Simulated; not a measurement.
# S4Nb2Na2, PBE: a self-consistent calculation at fixed positions

Program: an electronic-structure code (development build), plane waves with its own PAW datasets. The cell matches entry 1538424 of the Crystallography Open Database, at 1.007 times its volume per atom.

## Input

Lengths are in Å, energies in eV and positions fractional. Keys for the starting density, mixing and convergence are left out.

```yaml
crystal:
  lattice:
    - [1.68684, 2.921691, 0.0]
    - [-1.68684, 2.921691, 0.0]
    - [0.0, 0.0, 14.553127]
  atoms:
    - { symbol: S, position: [0.3333, 0.3334, 0.142] }
    - { symbol: S, position: [0.6666, 0.6667, 0.642] }
    - { symbol: S, position: [0.3333, 0.3334, 0.358] }
    - { symbol: S, position: [0.6667, 0.6667, 0.858] }
    - { symbol: Nb, position: [0.0, 0.0, 0.25] }
    - { symbol: Nb, position: [0.0, 0.0, 0.75] }
    - { symbol: Na, position: [0.0, 0.0, 0.0] }
    - { symbol: Na, position: [0.0, 0.0, 0.5] }
kpoints:
  mp_grid: { grid: [6, 6, 2], shift: [0.0, 0.0, 0.0] }
magnetization:
  spin_polarized: false
scf:
  occupations: { method: fermi_dirac }
  lower_state_search: "off"
hamiltonian:
  pseudopotentials: { kind: paw }
  xc: pbe
basis:
  ecutwfc: 420
```

## Result

- Free energy: -15695.5570 eV per cell, -1961.9446 eV per atom (its zero depends on the PAW datasets)
- Energy extrapolated to zero smearing: -15695.5545 eV per cell
- Valence electrons: 68
- k-points at the start of the run: 26
- Spin: not polarised

Electrons near each atom are the smooth valence density's integral over a sphere (radii in Å: S 1.32, Nb 1.40, Na 1.40). The spheres may overlap, only waves up to 11 Å⁻¹ are summed, and the values aren't ionic charges.

| Atom | Electrons |
|---|---|
| S 1 | 5.52 |
| S 2 | 5.52 |
| S 3 | 5.52 |
| S 4 | 5.52 |
| Nb 5 | 11.45 |
| Nb 6 | 11.45 |
| Na 7 | 8.34 |
| Na 8 | 8.34 |

Long-wave Fourier components of the smooth valence density, as its integral over the cell times exp(-iG·r), in electrons:

| h k l | d, Å | Re | Im |
|---|---|---|---|
| 0 0 2 | 7.277 | -10.7 | 0.00 |
| 0 0 4 | 3.638 | 17.7 | 0.00 |
| 0 1 0 | 2.922 | 21.3 | 0.00 |
| 1 0 0 | 2.922 | 21.3 | 0.00 |
| 1 1 0 | 2.922 | 21.3 | 0.00 |
| 0 1 1 | 2.865 | -6.52 | 0.00 |
| 0 1 -1 | 2.865 | 6.52 | 0.00 |
| 1 0 1 | 2.865 | -6.52 | 0.00 |
| 1 0 -1 | 2.865 | 6.53 | 0.00 |
| 1 1 1 | 2.865 | 6.52 | 0.00 |
| 1 1 -1 | 2.865 | -6.53 | 0.00 |
| 0 1 2 | 2.711 | 1.72 | 0.00 |
| 0 1 -2 | 2.711 | 1.72 | 0.00 |
| 1 0 2 | 2.711 | 1.72 | 0.00 |

This state isn't known to be the ground state.
